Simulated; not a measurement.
# FeTa, a composed functional: a self-consistent calculation at fixed positions

Program: an electronic-structure code (development build), plane waves with its own PAW datasets. The cell is a known structure type with other elements put in, then strained and with its atoms displaced. It was generated, and needn't be a real material.

## Input

Lengths are in Å, energies in eV and positions fractional. Keys for the starting density, mixing and convergence are left out.

```yaml
crystal:
  lattice:
    - [3.08528, -0.031989, 0.047605]
    - [-0.031989, 3.222085, -0.07199]
    - [0.047605, -0.07199, 3.267612]
  atoms:
    - { symbol: Fe, position: [0.006003, 0.993531, 0.054732] }
    - { symbol: Ta, position: [0.520733, 0.445306, 0.478909] }
kpoints:
  mp_grid: { grid: [4, 4, 4], shift: [0, 0, 0] }
magnetization:
  spin_polarized: false
scf:
  occupations: { method: gaussian, width: 0.046 }
hamiltonian:
  pseudopotentials: { kind: paw }
  xc:
    exchange: pbe
    correlation: pbe
    exx: { coeff: 0.221, omega: 0.208 }
basis:
  ecutwfc: 420
```

## Result

The hybrid ran on the mesh above. Its free energy and density were then corrected to a 6×6×6 mesh, by adding the change that a PBE run showed between the two meshes.

- Free energy: -14410.2811 eV per cell, -7205.1406 eV per atom (its zero depends on the PAW datasets)
- Valence electrons: 29
- k-points at the start of the run: 36
- Spin: not polarised

Electrons near each atom are the smooth valence density's integral over a sphere (radii in Å: Fe 1.40, Ta 1.40). The spheres may overlap, only waves up to 11 Å⁻¹ are summed, and the values aren't ionic charges.

| Atom | Electrons |
|---|---|
| Fe 1 | 15.91 |
| Ta 2 | 11.05 |

Long-wave Fourier components of the smooth valence density, as its integral over the cell times exp(-iG·r), in electrons:

| h k l | d, Å | Re | Im |
|---|---|---|---|
| 0 0 1 | 3.264 | 4.22 | -5.06 |
| 0 1 0 | 3.219 | 5.36 | -1.93 |
| 1 0 0 | 3.084 | 5.07 | 0.44 |
| 0 1 -1 | 2.344 | 13.4 | 4.56 |
| 1 0 1 | 2.275 | 13.0 | -3.49 |
| 1 -1 0 | 2.249 | 13.0 | -2.64 |
| 0 1 1 | 2.243 | 12.5 | -0.86 |
| 1 0 -1 | 2.209 | 12.6 | 1.71 |
| 1 1 0 | 2.206 | 13.2 | 0.88 |
| 1 -1 1 | 1.899 | 4.30 | -2.20 |
| 1 1 -1 | 1.835 | 4.30 | 2.34 |
| 1 1 1 | 1.820 | 4.45 | -3.44 |
| 1 -1 -1 | 1.808 | 4.94 | 3.50 |
| 0 0 2 | 1.632 | 7.05 | -3.59 |

This state isn't known to be the ground state.
